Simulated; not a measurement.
# Ba2CaWO6, r2SCAN: a self-consistent calculation at fixed positions

Program: an electronic-structure code (development build), plane waves with its own PAW datasets. The cell is strained, with displaced atoms. It was generated, and needn't be a real material.

## Input

Lengths are in Å, energies in eV and positions fractional. Keys for the starting density, mixing and convergence are left out.

```yaml
crystal:
  lattice:
    - [-0.063749, 5.942538, -0.029166]
    - [6.080117, -0.063749, 0.044002]
    - [2.977053, 2.96003, -4.288732]
  atoms:
    - { symbol: Ba, position: [0.759699, 0.255999, 0.483225] }
    - { symbol: Ba, position: [0.241776, 0.743574, 0.507894] }
    - { symbol: Ca, position: [0.009641, 0.990333, 0.003042] }
    - { symbol: W, position: [0.506332, 0.500652, 0.986911] }
    - { symbol: O, position: [0.276936, 0.272426, 0.443878] }
    - { symbol: O, position: [0.726962, 0.729478, 0.545209] }
    - { symbol: O, position: [0.291983, 0.263807, 0.987245] }
    - { symbol: O, position: [0.257889, 0.717604, 0.007522] }
    - { symbol: O, position: [0.72129, 0.735024, 0.003104] }
    - { symbol: O, position: [0.727655, 0.286272, 0.990978] }
kpoints:
  mp_grid: { grid: [4, 4, 4], shift: [0.5, 0.5, 0.0] }
magnetization:
  spin_polarized: false
scf:
  occupations: { method: fermi_dirac }
  lower_state_search: "off"
hamiltonian:
  pseudopotentials: { kind: paw }
  xc: r2scan
basis:
  ecutwfc: 500
```

## Result

- Free energy: -27574.1782 eV per cell, -2757.4178 eV per atom (its zero depends on the PAW datasets)
- Energy extrapolated to zero smearing: -27574.1782 eV per cell
- Valence electrons: 80
- k-points at the start of the run: 32
- Spin: not polarised

Electrons near each atom are the smooth valence density's integral over a sphere (radii in Å: Ba 1.40, Ca 1.40, W 1.40, O 0.95). The spheres may overlap, only waves up to 11 Å⁻¹ are summed, and the values aren't ionic charges.

| Atom | Electrons |
|---|---|
| Ba 1 | 7.32 |
| Ba 2 | 7.32 |
| Ca 3 | 8.68 |
| W 4 | 13.40 |
| O 5 | 5.73 |
| O 6 | 5.77 |
| O 7 | 5.77 |
| O 8 | 5.73 |
| O 9 | 5.73 |
| O 10 | 5.77 |

Long-wave Fourier components of the smooth valence density, as the integral over the cell of the density times exp(-iG·r), in electrons:

| h k l | d, Å | Re | Im |
|---|---|---|---|
| 0 1 0 | 4.996 | -8.14 | 0.57 |
| 0 1 1 | 4.929 | -7.44 | -0.46 |
| 1 0 1 | 4.909 | -7.74 | -1.11 |
| 1 0 0 | 4.865 | -7.18 | -0.03 |
| 0 0 1 | 4.296 | 16.9 | 0.36 |
| 1 -1 0 | 4.294 | 16.7 | -2.29 |
| 1 1 1 | 4.205 | 16.6 | 0.62 |
| 1 -1 1 | 3.063 | 11.7 | -1.25 |
| 0 2 1 | 3.039 | 11.3 | 1.37 |
| 1 -1 -1 | 3.012 | 11.0 | -2.46 |
| 1 1 0 | 3.010 | 11.2 | 0.47 |
| 1 1 2 | 3.000 | 11.1 | 0.75 |
| 2 0 1 | 2.971 | 11.2 | -0.96 |
| 1 -2 0 | 2.614 | 2.59 | -0.40 |

This state isn't known to be the ground state.
